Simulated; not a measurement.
# ReBr6K2, PBE: a self-consistent calculation at fixed positions

Program: an electronic-structure code (development build), plane waves with its own PAW datasets. The cell is strained, with displaced atoms. It was generated, and needn't be a real material.

## Input

Lengths are in Å, energies in eV and positions fractional. Keys for the starting density, mixing and convergence are left out.

```yaml
crystal:
  lattice:
    - [0.011848, 5.446187, 5.419769]
    - [5.331202, 0.099089, 5.332528]
    - [5.415811, 5.443555, 0.01448]
  atoms:
    - { symbol: Re, position: [0.975751, 0.011336, 0.997301] }
    - { symbol: Br, position: [0.767184, 0.241373, 0.231367] }
    - { symbol: Br, position: [0.250561, 0.770397, 0.221354] }
    - { symbol: Br, position: [0.230934, 0.779059, 0.760355] }
    - { symbol: Br, position: [0.756596, 0.238314, 0.761083] }
    - { symbol: Br, position: [0.228328, 0.254174, 0.760901] }
    - { symbol: Br, position: [0.777623, 0.749045, 0.236848] }
    - { symbol: K, position: [0.25367, 0.270462, 0.234825] }
    - { symbol: K, position: [0.741171, 0.736913, 0.74953] }
kpoints:
  mp_grid: { grid: [3, 3, 3], shift: [0.5, 0.0, 0.0] }
magnetization:
  spin_polarized: false
scf:
  occupations: { method: fermi_dirac }
  lower_state_search: "off"
hamiltonian:
  pseudopotentials: { kind: paw }
  xc: pbe
basis:
  ecutwfc: 420
```

## Result

- Free energy: -30650.7556 eV per cell, -3405.6395 eV per atom (its zero depends on the PAW datasets)
- Energy extrapolated to zero smearing: -30650.5848 eV per cell
- Valence electrons: 75
- k-points at the start of the run: 14
- Spin: not polarised

Electrons near each atom are the smooth valence density's integral over a sphere (radii in Å: Re 1.40, Br 1.40, K 1.40). The spheres may overlap, only waves up to 11 Å⁻¹ are summed, and the values aren't ionic charges.

| Atom | Electrons |
|---|---|
| Re 1 | 13.42 |
| Br 2 | 6.10 |
| Br 3 | 6.05 |
| Br 4 | 6.10 |
| Br 5 | 6.12 |
| Br 6 | 6.05 |
| Br 7 | 6.11 |
| K 8 | 7.77 |
| K 9 | 7.77 |

Long-wave Fourier components of the smooth valence density, as the integral over the cell of the density times exp(-iG·r), in electrons:

| h k l | d, Å | Re | Im |
|---|---|---|---|
| 1 1 1 | 6.256 | 16.5 | 1.14 |
| 1 0 0 | 6.239 | 15.3 | 1.74 |
| 0 0 1 | 6.235 | 16.8 | 0.36 |
| 0 1 0 | 6.105 | 13.3 | -0.94 |
| 1 0 1 | 5.394 | 8.49 | 1.00 |
| 1 1 0 | 5.368 | 8.68 | 0.24 |
| 0 1 1 | 5.367 | 8.78 | -0.37 |
| 2 1 1 | 3.842 | 13.6 | 3.49 |
| 1 1 2 | 3.839 | 14.0 | 1.71 |
| 1 0 -1 | 3.822 | 14.0 | 0.71 |
| 1 -1 0 | 3.770 | 13.6 | 2.04 |
| 1 2 1 | 3.769 | 13.7 | 1.34 |
| 0 1 -1 | 3.769 | 13.7 | -1.66 |
| 2 1 2 | 3.279 | 7.75 | 2.19 |

This state isn't known to be the ground state.
